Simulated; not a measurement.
# Se4Mo2, a composed functional: a self-consistent calculation at fixed positions

Program: an electronic-structure code (development build), plane waves with its own PAW datasets. The cell is a known structure type with other elements put in, then strained and with its atoms displaced. It was generated, and needn't be a real material.

## Input

Lengths are in Å, energies in eV and positions fractional. Keys for the starting density, mixing and convergence are left out.

```yaml
crystal:
  lattice:
    - [3.909401, -0.001413, 0.010714]
    - [-0.001413, 3.780717, -0.183608]
    - [0.021891, -0.37515, 8.328445]
  atoms:
    - { symbol: Se, position: [0.019605, 0.979207, 0.985513] }
    - { symbol: Se, position: [0.496509, 0.536257, 0.022875] }
    - { symbol: Se, position: [0.458465, 0.946471, 0.633739] }
    - { symbol: Se, position: [0.958827, 0.47829, 0.380354] }
    - { symbol: Mo, position: [0.441524, 0.971976, 0.229093], spin: 2.0 }
    - { symbol: Mo, position: [0.030096, 0.500427, 0.759973], spin: 2.0 }
kpoints:
  mp_grid: { grid: [5, 5, 2], shift: [0, 0, 0] }
magnetization:
  spin_polarized: true
scf:
  occupations: { method: fermi_dirac }
hamiltonian:
  pseudopotentials: { kind: paw }
  xc:
    exchange: pbe
    correlation: pbe
    exx: { coeff: 0.177, omega: 0.245 }
basis:
  ecutwfc: 420
```

## Result

- Free energy: -31792.1968 eV per cell, -5298.6995 eV per atom (its zero depends on the PAW datasets)
- Energy extrapolated to zero smearing: -31792.1456 eV per cell
- Valence electrons: 92
- k-points at the start of the run: 26
- Spin: collinear
- Total spin moment of the cell: about 4.8 μB

Electrons near each atom are the smooth valence density's integral over a sphere (radii in Å: Se 1.40, Mo 1.40). The spheres may overlap, only waves up to 11 Å⁻¹ are summed, and the values aren't ionic charges. The spin moments are the program's own, from other spheres that don't overlap.

| Atom | Electrons | Spin moment, μB |
|---|---|---|
| Se 1 | 15.24 | -0.08 |
| Se 2 | 15.35 | -0.07 |
| Se 3 | 14.92 | -0.14 |
| Se 4 | 14.85 | -0.14 |
| Mo 5 | 12.48 | 1.64 |
| Mo 6 | 12.36 | 2.03 |

Long-wave Fourier components of the smooth valence density, as its integral over the cell times exp(-iG·r), in electrons:

| h k l | d, Å | Re | Im |
|---|---|---|---|
| 0 0 1 | 8.300 | 11.2 | 0.22 |
| 0 0 2 | 4.150 | 4.83 | -2.63 |
| 1 0 0 | 3.909 | 0.38 | -7.14 |
| 0 1 0 | 3.769 | -0.51 | 8.46 |
| 0 1 -1 | 3.559 | 4.30 | 1.33 |
| 1 0 1 | 3.544 | 1.70 | 0.79 |
| 1 0 -1 | 3.530 | -4.33 | -5.61 |
| 0 1 1 | 3.317 | -0.33 | 4.83 |
| 0 1 -2 | 2.929 | -6.83 | 20.5 |
| 1 0 2 | 2.853 | -4.31 | 30.8 |
| 1 0 -2 | 2.838 | 7.16 | -24.9 |
| 0 0 3 | 2.767 | 29.8 | -3.96 |
| 1 -1 0 | 2.714 | -14.0 | -0.53 |
| 1 1 0 | 2.713 | -10.2 | -13.8 |

This state isn't known to be the ground state.
